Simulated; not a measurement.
# F6NaYCs2, PBE: a self-consistent calculation at fixed positions

Program: an electronic-structure code (development build), plane waves with its own PAW datasets. The cell is a known structure type with other elements put in, at an estimated volume. It was generated, and needn't be a real material.

## Input

Lengths are in Å, energies in eV and positions fractional. Keys for the starting density, mixing and convergence are left out.

```yaml
crystal:
  lattice:
    - [0.0, 4.534225, 4.534225]
    - [4.534225, 0.0, 4.534225]
    - [4.534225, 4.534225, 0.0]
  atoms:
    - { symbol: F, position: [0.756, 0.244, 0.244], spin: 0.1 }
    - { symbol: F, position: [0.244, 0.756, 0.244], spin: 0.1 }
    - { symbol: F, position: [0.244, 0.756, 0.756], spin: 0.1 }
    - { symbol: F, position: [0.756, 0.244, 0.756], spin: 0.1 }
    - { symbol: F, position: [0.244, 0.244, 0.756], spin: 0.1 }
    - { symbol: F, position: [0.756, 0.756, 0.244], spin: 0.1 }
    - { symbol: Na, position: [0.5, 0.5, 0.5], spin: 0.1 }
    - { symbol: "Y", position: [0.0, 0.0, 0.0], spin: 0.1 }
    - { symbol: Cs, position: [0.25, 0.25, 0.25], spin: 0.1 }
    - { symbol: Cs, position: [0.75, 0.75, 0.75], spin: 0.1 }
kpoints:
  mp_grid: { grid: [4, 4, 4], shift: [0.0, 0.0, 0.0] }
magnetization:
  spin_polarized: true
scf:
  occupations: { method: fermi_dirac, width: 0.0334 }
hamiltonian:
  pseudopotentials: { kind: paw }
  xc: pbe
basis:
  ecutwfc: 420
total_charge: 1.0
```

## Result

- Free energy: -21545.5012 eV per cell, -2154.5501 eV per atom (its zero depends on the PAW datasets)
- Energy extrapolated to zero smearing: -21545.4737 eV per cell
- Valence electrons: 79
- k-points at the start of the run: 8
- Spin: collinear
- Total spin moment of the cell: about 1.0 μB

Electrons near each atom are the smooth valence density's integral over a sphere (radii in Å: F 0.96, Na 1.40, Y 1.40, Cs 1.40). The spheres may overlap, only waves up to 11 Å⁻¹ are summed, and the values aren't ionic charges. The spin moments are the program's own, from other spheres that don't overlap.

| Atom | Electrons | Spin moment, μB |
|---|---|---|
| F 1 | 6.64 | 0.16 |
| F 2 | 6.64 | 0.16 |
| F 3 | 6.64 | 0.16 |
| F 4 | 6.64 | 0.16 |
| F 5 | 6.64 | 0.16 |
| F 6 | 6.64 | 0.16 |
| Na 7 | 8.36 | 0.00 |
| Y 8 | 8.93 | -0.01 |
| Cs 9 | 6.67 | 0.01 |
| Cs 10 | 6.67 | 0.01 |

Long-wave Fourier components of the smooth valence density, as its integral over the cell times exp(-iG·r), in electrons:

| h k l | d, Å | Re | Im |
|---|---|---|---|
| 0 0 1 | 5.236 | 1.61 | 0.00 |
| 0 1 0 | 5.236 | 1.61 | 0.00 |
| 1 0 0 | 5.236 | 1.61 | 0.00 |
| 1 1 1 | 5.236 | 1.61 | 0.00 |
| 0 1 1 | 4.534 | 17.1 | 0.00 |
| 1 0 1 | 4.534 | 17.1 | 0.00 |
| 1 1 0 | 4.534 | 17.1 | 0.00 |
| 0 1 -1 | 3.206 | 7.98 | 0.00 |
| 1 0 -1 | 3.206 | 7.98 | 0.00 |
| 1 1 2 | 3.206 | 7.98 | 0.00 |
| 1 -1 0 | 3.206 | 7.98 | 0.00 |
| 1 2 1 | 3.206 | 7.98 | 0.00 |
| 2 1 1 | 3.206 | 7.98 | 0.00 |
| 0 1 2 | 2.734 | -2.07 | 0.00 |

This state isn't known to be the ground state.
